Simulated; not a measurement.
# F6MnPt, r2SCAN: a self-consistent calculation at fixed positions

Program: an electronic-structure code (development build), plane waves with its own PAW datasets. The cell is a crystal's, with a point defect. It was generated, and needn't be a real material.

## Input

Lengths are in Å, energies in eV and positions fractional. Keys for the starting density, mixing and convergence are left out.

```yaml
crystal:
  lattice:
    - [5.162727, 0.002326, -0.011893]
    - [-2.579349, 4.465851, 0.017152]
    - [-0.012426, -2.965949, 4.808862]
  atoms:
    - { symbol: F, position: [0.259106, 0.882233, 0.758803] }
    - { symbol: Mn, position: [0.887969, 0.134951, 0.762028] }
    - { symbol: F, position: [0.629847, 0.531283, 0.787426] }
    - { symbol: F, position: [0.740449, 0.099375, 0.221499] }
    - { symbol: F, position: [0.160807, 0.924358, 0.255239] }
    - { symbol: F, position: [0.33029, 0.466761, 0.220101] }
    - { symbol: Pt, position: [0.028521, 0.996455, 0.003391] }
    - { symbol: F, position: [0.514085, 0.030416, 0.526324] }
kpoints:
  mp_grid: { grid: [4, 5, 4], shift: [0.0, 0.5, 0.0] }
magnetization:
  spin_polarized: false
scf:
  occupations: { method: fermi_dirac, width: 0.0507 }
  lower_state_search: "off"
hamiltonian:
  pseudopotentials: { kind: paw }
  xc: r2scan
total_charge: 1
basis:
  ecutwfc: 500
```

## Result

- Free energy: -21289.7196 eV per cell, -2661.2150 eV per atom (its zero depends on the PAW datasets)
- Energy extrapolated to zero smearing: -21289.7010 eV per cell
- Valence electrons: 74
- k-points at the start of the run: 42
- Spin: not polarised

Electrons near each atom are the smooth valence density's integral over a sphere (radii in Å: F 0.96, Mn 1.40, Pt 1.40). The spheres may overlap, only waves up to 11 Å⁻¹ are summed, and the values aren't ionic charges.

| Atom | Electrons |
|---|---|
| F 1 | 6.65 |
| Mn 2 | 14.15 |
| F 3 | 6.64 |
| F 4 | 6.58 |
| F 5 | 6.68 |
| F 6 | 6.71 |
| Pt 7 | 17.90 |
| F 8 | 6.51 |

Long-wave Fourier components of the smooth valence density, as its integral over the cell times exp(-iG·r), in electrons:

| h k l | d, Å | Re | Im |
|---|---|---|---|
| 0 0 1 | 4.816 | 12.8 | 6.69 |
| 1 -1 0 | 4.277 | 8.50 | 4.05 |
| 1 0 0 | 4.270 | 11.3 | -0.13 |
| 0 1 -1 | 4.262 | 4.86 | -2.59 |
| 0 1 0 | 3.808 | 28.7 | -6.17 |
| 1 0 -1 | 3.805 | 27.2 | -4.33 |
| 1 -1 1 | 3.789 | 18.6 | -1.10 |
| 1 -1 -1 | 2.818 | 16.3 | 1.01 |
| 1 0 1 | 2.808 | 5.17 | 1.77 |
| 0 1 -2 | 2.802 | 6.71 | 5.62 |
| 2 -1 0 | 2.581 | -2.28 | 1.63 |
| 1 1 -1 | 2.581 | 0.58 | -8.27 |
| 1 -2 1 | 2.579 | -4.07 | -6.30 |
| 0 1 1 | 2.432 | 4.58 | 2.46 |

This state isn't known to be the ground state.
